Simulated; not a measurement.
# PdSeEr6, r2SCAN: a self-consistent calculation at fixed positions

Program: an electronic-structure code (development build), plane waves with its own PAW datasets. The cell is a known structure type with other elements put in, at an estimated volume. It was generated, and needn't be a real material.

## Input

Lengths are in Å, energies in eV and positions fractional. Keys for the starting density, mixing and convergence are left out.

```yaml
crystal:
  lattice:
    - [6.330228, 0.0, 0.0]
    - [-3.165114, 5.482143, 0.0]
    - [0.0, -3.654758, 5.996]
  atoms:
    - { symbol: Pd, position: [0.0, 0.0, 0.0] }
    - { symbol: Se, position: [0.5, 0.0, 0.5] }
    - { symbol: Er, position: [0.2743, 0.1651, 0.7361] }
    - { symbol: Er, position: [0.571, 0.8453, 0.7361] }
    - { symbol: Er, position: [0.8908, 0.4618, 0.7361] }
    - { symbol: Er, position: [0.7257, 0.8349, 0.2639] }
    - { symbol: Er, position: [0.429, 0.1547, 0.2639] }
    - { symbol: Er, position: [0.1092, 0.5382, 0.2639] }
kpoints:
  mp_grid: { grid: [4, 4, 3], shift: [0.0, 0.0, 0.0] }
magnetization:
  spin_polarized: false
scf:
  occupations: { method: fermi_dirac, width: 0.0136 }
  lower_state_search: standard
hamiltonian:
  pseudopotentials: { kind: paw }
  xc: r2scan
basis:
  ecutwfc: 500
```

## Result

- Free energy: -85043.0089 eV per cell, -10630.3761 eV per atom (its zero depends on the PAW datasets)
- Energy extrapolated to zero smearing: -85042.9501 eV per cell
- Valence electrons: 166
- k-points at the start of the run: 26
- Spin: not polarised

Electrons near each atom are the smooth valence density's integral over a sphere (radii in Å: Pd 1.40, Se 1.40, Er 1.40). The spheres may overlap, only waves up to 11 Å⁻¹ are summed, and the values aren't ionic charges.

| Atom | Electrons |
|---|---|
| Pd 1 | 17.54 |
| Se 2 | 16.25 |
| Er 3 | 20.17 |
| Er 4 | 20.17 |
| Er 5 | 20.17 |
| Er 6 | 20.17 |
| Er 7 | 20.17 |
| Er 8 | 20.17 |

Long-wave Fourier components of the smooth valence density, as its integral over the cell times exp(-iG·r), in electrons:

| h k l | d, Å | Re | Im |
|---|---|---|---|
| 0 0 1 | 5.996 | -8.53 | 0.00 |
| 1 0 0 | 5.244 | -8.95 | 0.00 |
| 1 -1 0 | 5.244 | -8.95 | 0.00 |
| 0 1 -1 | 5.244 | -8.95 | 0.00 |
| 1 0 -1 | 4.681 | 32.2 | 0.00 |
| 1 -1 1 | 4.681 | 32.2 | 0.00 |
| 0 1 0 | 4.681 | 32.2 | 0.00 |
| 1 0 1 | 3.477 | 23.2 | 0.00 |
| 1 -1 -1 | 3.477 | 23.2 | 0.00 |
| 0 1 -2 | 3.477 | 23.2 | 0.00 |
| 2 -1 0 | 3.165 | -20.1 | 0.00 |
| 1 1 -1 | 3.165 | -20.1 | 0.00 |
| 1 -2 1 | 3.165 | -20.1 | 0.00 |
| 0 1 1 | 3.008 | 8.32 | 0.00 |

This state isn't known to be the ground state.
